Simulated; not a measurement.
# In2Ag2Te4, r2SCAN: a self-consistent calculation at fixed positions

Program: an electronic-structure code (development build), plane waves with its own PAW datasets. The cell is a crystal's, with a point defect. It was generated, and needn't be a real material.

## Input

Lengths are in Å, energies in eV and positions fractional. Keys for the starting density, mixing and convergence are left out.

```yaml
crystal:
  lattice:
    - [-0.003306, 6.372797, 0.001973]
    - [6.369023, -0.003306, 0.000339]
    - [3.182536, 3.182873, -6.047999]
  atoms:
    - { symbol: In, position: [0.001929, 0.011343, 0.980832] }
    - { symbol: Ag, position: [0.728768, 0.230784, 0.524382] }
    - { symbol: Te, position: [0.375354, 0.394491, 0.754791] }
    - { symbol: Te, position: [0.588998, 0.111462, 0.254827] }
    - { symbol: Te, position: [0.856854, 0.855539, 0.757328] }
    - { symbol: Te, position: [0.106245, 0.589055, 0.265904] }
    - { symbol: In, position: [0.511369, 0.493869, 0.993195] }
    - { symbol: Ag, position: [0.233475, 0.715634, 0.508074] }
kpoints:
  mp_grid: { grid: [3, 3, 3], shift: [0.5, 0.5, 0.0] }
magnetization:
  spin_polarized: false
scf:
  occupations: { method: fermi_dirac, width: 0.0309 }
  lower_state_search: "off"
hamiltonian:
  pseudopotentials: { kind: paw }
  xc: r2scan
basis:
  ecutwfc: 500
```

## Result

- Free energy: -54412.5851 eV per cell, -6801.5731 eV per atom (its zero depends on the PAW datasets)
- Energy extrapolated to zero smearing: -54412.5851 eV per cell
- Valence electrons: 128
- k-points at the start of the run: 14
- Spin: not polarised

Electrons near each atom are the smooth valence density's integral over a sphere (radii in Å: In 1.40, Ag 1.40, Te 1.40). The spheres may overlap, only waves up to 11 Å⁻¹ are summed, and the values aren't ionic charges.

| Atom | Electrons |
|---|---|
| In 1 | 11.41 |
| Ag 2 | 18.14 |
| Te 3 | 14.31 |
| Te 4 | 14.23 |
| Te 5 | 14.30 |
| Te 6 | 14.21 |
| In 7 | 11.69 |
| Ag 8 | 18.20 |

Long-wave Fourier components of the smooth valence density, as its integral over the cell times exp(-iG·r), in electrons:

| h k l | d, Å | Re | Im |
|---|---|---|---|
| 0 0 1 | 6.049 | -12.6 | 5.20 |
| 1 0 0 | 5.640 | -2.49 | 0.43 |
| 1 0 1 | 5.637 | -4.10 | 1.96 |
| 0 1 0 | 5.636 | -5.05 | -0.65 |
| 0 1 1 | 5.636 | 0.31 | -1.59 |
| 1 -1 0 | 4.507 | -11.7 | 2.02 |
| 1 1 1 | 4.503 | -11.7 | 0.66 |
| 1 -1 -1 | 3.615 | 49.2 | -43.5 |
| 1 -1 1 | 3.614 | 45.9 | 39.7 |
| 1 1 0 | 3.613 | 36.4 | 49.0 |
| 1 1 2 | 3.611 | 49.1 | -38.5 |
| 1 0 -1 | 3.409 | 2.94 | 1.09 |
| 0 1 -1 | 3.407 | 3.46 | -0.76 |
| 0 1 2 | 3.407 | -2.75 | -1.15 |

This state isn't known to be the ground state.
